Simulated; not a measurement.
# Co2ZnTe4, a composed functional: a self-consistent calculation at fixed positions

Program: an electronic-structure code (development build), plane waves with its own PAW datasets. The cell is a known structure type with other elements put in, at an estimated volume. It was generated, and needn't be a real material.

## Input

Lengths are in Å, energies in eV and positions fractional. Keys for the starting density, mixing and convergence are left out.

```yaml
crystal:
  lattice:
    - [0.0, 5.887308, 0.0]
    - [5.887308, 0.0, 0.0]
    - [2.943654, 2.943654, -5.885385]
  atoms:
    - { symbol: Co, position: [0.5, 0.5, 0.0] }
    - { symbol: Co, position: [0.75, 0.25, 0.5] }
    - { symbol: Zn, position: [0.0, 0.0, 0.0] }
    - { symbol: Te, position: [0.375, 0.375, 0.75] }
    - { symbol: Te, position: [0.625, 0.125, 0.25] }
    - { symbol: Te, position: [0.875, 0.875, 0.75] }
    - { symbol: Te, position: [0.125, 0.625, 0.25] }
kpoints:
  mp_grid: { grid: [4, 4, 3], shift: [0.0, 0.0, 0.0] }
magnetization:
  spin_polarized: false
scf:
  occupations: { method: methfessel_paxton, width: 0.0527 }
  lower_state_search: "off"
hamiltonian:
  pseudopotentials: { kind: paw }
  xc: { exchange: { pbe: 0.29, rpw86: 0.71 }, correlation: lda }
basis:
  ecutwfc: 420
```

## Result

- Free energy: -42025.3627 eV per cell, -6003.6232 eV per atom (its zero depends on the PAW datasets)
- Energy extrapolated to zero smearing: -42025.3631 eV per cell
- Valence electrons: 110
- k-points at the start of the run: 26
- Spin: not polarised

Electrons near each atom are the smooth valence density's integral over a sphere (radii in Å: Co 1.39, Zn 1.40, Te 1.40). The spheres may overlap, only waves up to 11 Å⁻¹ are summed, and the values aren't ionic charges.

| Atom | Electrons |
|---|---|
| Co 1 | 16.55 |
| Co 2 | 16.54 |
| Zn 3 | 11.50 |
| Te 4 | 14.22 |
| Te 5 | 14.22 |
| Te 6 | 14.22 |
| Te 7 | 14.22 |

Long-wave Fourier components of the smooth valence density, as its integral over the cell times exp(-iG·r), in electrons:

| h k l | d, Å | Re | Im |
|---|---|---|---|
| 0 0 1 | 5.885 | 10.7 | 0.00 |
| 0 1 0 | 5.265 | -4.80 | -15.2 |
| 0 1 1 | 5.265 | -4.80 | 15.2 |
| 1 0 0 | 5.265 | -4.80 | 15.2 |
| 1 0 1 | 5.265 | -4.80 | -15.2 |
| 1 1 1 | 4.163 | 9.70 | 0.00 |
| 1 -1 0 | 4.163 | 9.70 | 0.00 |
| 1 1 0 | 3.399 | 35.7 | 41.5 |
| 1 1 2 | 3.399 | 35.7 | -41.5 |
| 1 -1 1 | 3.399 | 35.7 | 41.5 |
| 1 -1 -1 | 3.399 | 35.7 | -41.5 |
| 0 1 2 | 3.265 | -4.28 | -13.1 |
| 0 1 -1 | 3.265 | -4.28 | 13.1 |
| 1 0 2 | 3.265 | -4.28 | 13.1 |

This state isn't known to be the ground state.
